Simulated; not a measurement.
# Pb6Si2Li2Ga2, PBE: a self-consistent calculation at fixed positions

Program: an electronic-structure code (development build), plane waves with its own PAW datasets. The cell is a stack of two films. It was generated, and needn't be a real material.

## Input

Lengths are in Å, energies in eV and positions fractional. Keys for the starting density, mixing and convergence are left out.

```yaml
crystal:
  lattice:
    - [3.829709, 0.187975, -0.013908]
    - [2.077645, 3.56044, 0.091051]
    - [-0.082183, 0.668691, 24.296966]
  atoms:
    - { symbol: Pb, position: [0.43092, 0.371143, 0.051169] }
    - { symbol: Pb, position: [0.749731, 0.706911, 0.151] }
    - { symbol: Pb, position: [0.074801, 0.043316, 0.245036] }
    - { symbol: Pb, position: [0.409864, 0.367813, 0.345652] }
    - { symbol: Pb, position: [0.754089, 0.695311, 0.445903] }
    - { symbol: Pb, position: [0.07113, 0.045122, 0.54245] }
    - { symbol: Si, position: [0.679188, 0.127611, 0.758639] }
    - { symbol: Si, position: [0.010093, 0.464466, 0.943568] }
    - { symbol: Li, position: [0.024301, 0.460851, 0.662135] }
    - { symbol: Li, position: [0.355538, 0.78083, 0.850829] }
    - { symbol: Ga, position: [0.375352, 0.778487, 0.709549] }
    - { symbol: Ga, position: [0.697013, 0.122527, 0.896418] }
kpoints:
  mp_grid: { grid: [6, 5, 1], shift: [0.0, 0.0, 0.0] }
magnetization:
  spin_polarized: false
scf:
  occupations: { method: fermi_dirac }
  lower_state_search: "off"
hamiltonian:
  pseudopotentials: { kind: paw }
  xc: pbe
basis:
  ecutwfc: 420
```

## Result

- Free energy: -80683.6488 eV per cell, -6723.6374 eV per atom (its zero depends on the PAW datasets)
- Energy extrapolated to zero smearing: -80683.5650 eV per cell
- Valence electrons: 124
- k-points at the start of the run: 16
- Spin: not polarised

Electrons near each atom are the smooth valence density's integral over a sphere (radii in Å: Pb 1.40, Si 1.40, Li 1.40, Ga 1.40). The spheres may overlap, only waves up to 11 Å⁻¹ are summed, and the values aren't ionic charges.

| Atom | Electrons |
|---|---|
| Pb 1 | 11.91 |
| Pb 2 | 11.99 |
| Pb 3 | 11.99 |
| Pb 4 | 11.96 |
| Pb 5 | 11.98 |
| Pb 6 | 11.93 |
| Si 7 | 3.05 |
| Si 8 | 3.12 |
| Li 9 | 2.66 |
| Li 10 | 2.71 |
| Ga 11 | 12.09 |
| Ga 12 | 12.10 |

Long-wave Fourier components of the smooth valence density, as its integral over the cell times exp(-iG·r), in electrons:

| h k l | d, Å | Re | Im |
|---|---|---|---|
| 0 0 1 | 24.267 | -1.47 | -11.3 |
| 0 0 2 | 12.134 | -0.56 | 1.61 |
| 0 0 3 | 8.089 | -4.07 | -2.85 |
| 0 0 4 | 6.067 | 0.94 | 9.53 |
| 0 0 5 | 4.854 | -23.4 | 2.20 |
| 0 0 6 | 4.045 | -8.01 | -27.1 |
| 1 1 0 | 3.485 | 8.63 | 0.35 |
| 0 0 7 | 3.467 | 8.91 | -9.24 |
| 1 1 1 | 3.458 | 5.92 | 27.5 |
| 0 1 0 | 3.450 | 6.43 | 2.02 |
| 0 1 1 | 3.443 | -8.12 | -1.15 |
| 1 1 -1 | 3.440 | -3.93 | 7.55 |
| 0 1 -1 | 3.389 | 1.19 | -17.9 |
| 0 1 2 | 3.369 | 6.56 | -7.47 |

This state isn't known to be the ground state.
